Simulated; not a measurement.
# UO2F2, revPBE: a self-consistent calculation at fixed positions

Program: an electronic-structure code (development build), plane waves with its own PAW datasets. The cell matches entry 9009152 of the Crystallography Open Database, at 1.000 times its volume per atom.

## Input

Lengths are in Å, energies in eV and positions fractional. Keys for the starting density, mixing and convergence are left out.

```yaml
crystal:
  lattice:
    - [2.103, 1.21417, 5.23067]
    - [-2.103, 1.21417, 5.23067]
    - [0.0, -2.42834, 5.23067]
  atoms:
    - { symbol: U, position: [0.0, 0.0, 0.0] }
    - { symbol: O, position: [0.122, 0.122, 0.122] }
    - { symbol: O, position: [0.878, 0.878, 0.878] }
    - { symbol: F, position: [0.294, 0.294, 0.294] }
    - { symbol: F, position: [0.706, 0.706, 0.706] }
kpoints:
  mp_grid: { grid: [5, 5, 5], shift: [0.5, 0.5, 0.5] }
magnetization:
  spin_polarized: false
scf:
  occupations: { method: fermi_dirac }
  lower_state_search: "off"
hamiltonian:
  pseudopotentials: { kind: paw }
  xc: revpbe
basis:
  ecutwfc: 420
```

## Result

- Free energy: -16865.5055 eV per cell, -3373.1011 eV per atom (its zero depends on the PAW datasets)
- Energy extrapolated to zero smearing: -16865.5047 eV per cell
- Valence electrons: 40
- k-points at the start of the run: 19
- Spin: not polarised

Electrons near each atom are the smooth valence density's integral over a sphere (radii in Å: U 1.40, O 0.95, F 0.96). The spheres may overlap, only waves up to 11 Å⁻¹ are summed, and the values aren't ionic charges.

| Atom | Electrons |
|---|---|
| U 1 | 11.32 |
| O 2 | 5.61 |
| O 3 | 5.61 |
| F 4 | 6.69 |
| F 5 | 6.69 |

Long-wave Fourier components of the smooth valence density, as the integral over the cell of the density times exp(-iG·r), in electrons:

| h k l | d, Å | Re | Im |
|---|---|---|---|
| 1 1 1 | 5.231 | 11.7 | 0.00 |
| 0 0 1 | 3.548 | 10.7 | 0.00 |
| 0 1 0 | 3.548 | 10.7 | 0.00 |
| 1 0 0 | 3.548 | 10.7 | 0.00 |
| 0 1 1 | 3.304 | -3.10 | 0.00 |
| 1 0 1 | 3.304 | -3.10 | 0.00 |
| 1 1 0 | 3.304 | -3.10 | 0.00 |
| 1 1 2 | 2.669 | 0.84 | 0.00 |
| 1 2 1 | 2.669 | 0.84 | 0.00 |
| 2 1 1 | 2.669 | 0.84 | 0.00 |
| 2 2 2 | 2.615 | 3.90 | 0.00 |
| 1 2 2 | 2.378 | -11.7 | 0.00 |
| 2 1 2 | 2.378 | -11.7 | 0.00 |
| 2 2 1 | 2.378 | -11.7 | 0.00 |

This state isn't known to be the ground state.
